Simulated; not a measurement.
# Ba2ZnN2, HSE06: a self-consistent calculation at fixed positions

Program: an electronic-structure code (development build), plane waves with its own PAW datasets. The cell is strained, with displaced atoms. It was generated, and needn't be a real material.

## Input

Lengths are in Å, energies in eV and positions fractional. Keys for the starting density, mixing and convergence are left out.

```yaml
crystal:
  lattice:
    - [-0.010197, 4.171233, -0.006142]
    - [4.148116, -0.010197, -0.006037]
    - [2.07845, 2.090174, -6.539051]
  atoms:
    - { symbol: Ba, position: [0.329496, 0.345412, 0.311026] }
    - { symbol: Ba, position: [0.669001, 0.598511, 0.694985] }
    - { symbol: Zn, position: [0.966034, 0.957466, 0.00387] }
    - { symbol: "N", position: [0.135261, 0.166337, 0.700335] }
    - { symbol: "N", position: [0.809909, 0.874389, 0.29104] }
kpoints:
  mp_grid: { grid: [3, 3, 2], shift: [0, 0, 0] }
magnetization:
  spin_polarized: false
scf:
  occupations: { method: methfessel_paxton, width: 0.1241 }
hamiltonian:
  pseudopotentials: { kind: paw }
  xc: hse06
basis:
  ecutwfc: 420
```

## Result

The hybrid ran on the mesh above. Its free energy and density were then corrected to a 5×5×3 mesh, by adding the change that a PBE run showed between the two meshes.

- Free energy: -15996.9514 eV per cell, -3199.3903 eV per atom (its zero depends on the PAW datasets)
- Valence electrons: 42
- k-points at the start of the run: 10
- Spin: not polarised

Electrons near each atom are the smooth valence density's integral over a sphere (radii in Å: Ba 1.40, Zn 1.40, N 1.02). The spheres may overlap, only waves up to 11 Å⁻¹ are summed, and the values aren't ionic charges.

| Atom | Electrons |
|---|---|
| Ba 1 | 7.42 |
| Ba 2 | 7.41 |
| Zn 3 | 11.60 |
| N 4 | 4.69 |
| N 5 | 4.70 |

Long-wave Fourier components of the smooth valence density, as its integral over the cell times exp(-iG·r), in electrons:

| h k l | d, Å | Re | Im |
|---|---|---|---|
| 0 0 1 | 6.533 | 2.63 | -0.23 |
| 1 0 1 | 3.977 | 8.37 | 3.06 |
| 1 0 0 | 3.970 | 8.76 | 2.76 |
| 0 1 1 | 3.957 | 10.0 | 1.12 |
| 0 1 0 | 3.950 | 7.29 | 0.59 |
| 0 0 2 | 3.267 | -3.94 | -0.59 |
| 1 0 2 | 3.017 | 8.69 | -0.24 |
| 0 1 2 | 3.008 | 8.48 | 3.24 |
| 1 0 -1 | 3.008 | 8.32 | 1.18 |
| 0 1 -1 | 2.999 | 7.76 | 4.63 |
| 1 -1 0 | 2.949 | 21.2 | 0.52 |
| 1 1 1 | 2.934 | 20.8 | 5.22 |
| 1 -1 1 | 2.688 | 6.27 | -0.89 |
| 1 -1 -1 | 2.688 | 2.37 | -0.39 |

This state isn't known to be the ground state.
